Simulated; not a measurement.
# LiVO2, PBE with spin-orbit coupling: a self-consistent calculation at fixed positions

Program: an electronic-structure code (development build), plane waves with its own PAW datasets. The cell is a known structure type with other elements put in, at an estimated volume. It was generated, and needn't be a real material.

## Input

Lengths are in Å, energies in eV and positions fractional. Keys for the starting density, mixing and convergence are left out.

```yaml
crystal:
  lattice:
    - [1.439786, 2.493781, 0.0]
    - [-1.439786, 2.493781, 0.0]
    - [0.0, -1.662521, 4.791312]
  atoms:
    - { symbol: Li, position: [0.0, 0.0, 0.0] }
    - { symbol: V, position: [0.5, 0.5, 0.5], spin: 2, spin_axis: [0.0, -0.32781, 0.94474] }
    - { symbol: O, position: [0.2397, 0.2397, 0.7191] }
    - { symbol: O, position: [0.7603, 0.7603, 0.2809] }
kpoints:
  mp_grid: { grid: [7, 7, 4], shift: [0.5, 0.5, 0.0] }
magnetization:
  noncollinear: true
  spin_orbit: true
scf:
  occupations: { method: fermi_dirac }
hamiltonian:
  pseudopotentials: { kind: paw_fr }
  xc: pbe
basis:
  ecutwfc: 420
```

## Result

- Free energy: -4255.8284 eV per cell, -1063.9571 eV per atom (its zero depends on the PAW datasets)
- Energy extrapolated to zero smearing: -4255.7852 eV per cell
- Valence electrons: 28
- k-points at the start of the run: 60
- Spin: spinor wavefunctions
- Total spin moment of the cell: about (0.0, -0.6, 1.8) μB

Electrons near each atom are the smooth valence density's integral over a sphere (radii in Å: Li 1.40, V 1.40, O 0.95). The spheres may overlap, only waves up to 11 Å⁻¹ are summed, and the values aren't ionic charges. The spin moments are the program's own, under a smooth weight round each atom that overlaps its neighbours', so an atom can show some of a neighbour's spin and they needn't add up to the total.

| Atom | Electrons | Spin moment (x, y, z), μB |
|---|---|---|
| Li 1 | 3.31 | 0.00, -0.01, 0.03 |
| V 2 | 13.37 | 0.00, -0.52, 1.50 |
| O 3 | 5.81 | 0.00, -0.10, 0.29 |
| O 4 | 5.81 | 0.00, -0.10, 0.29 |

Long-wave Fourier components of the smooth valence density, as its integral over the cell times exp(-iG·r), in electrons:

| h k l | d, Å | Re | Im |
|---|---|---|---|
| 0 0 1 | 4.791 | -10.3 | 0.00 |
| 0 1 0 | 2.457 | -4.93 | 0.00 |
| 1 0 0 | 2.457 | -4.93 | 0.00 |
| 1 1 -1 | 2.457 | -4.93 | 0.00 |
| 0 0 2 | 2.396 | 1.63 | 0.00 |
| 0 1 -1 | 2.356 | 1.13 | 0.00 |
| 1 0 -1 | 2.356 | 1.13 | 0.00 |
| 1 1 0 | 2.356 | 1.13 | 0.00 |
| 0 1 1 | 2.049 | 13.5 | 0.00 |
| 1 0 1 | 2.049 | 13.5 | 0.00 |
| 1 1 -2 | 2.049 | 13.5 | 0.00 |
| 0 1 -2 | 1.884 | -2.14 | 0.00 |
| 1 0 -2 | 1.884 | -2.14 | 0.00 |
| 1 1 1 | 1.884 | -2.14 | 0.00 |

This state isn't known to be the ground state.
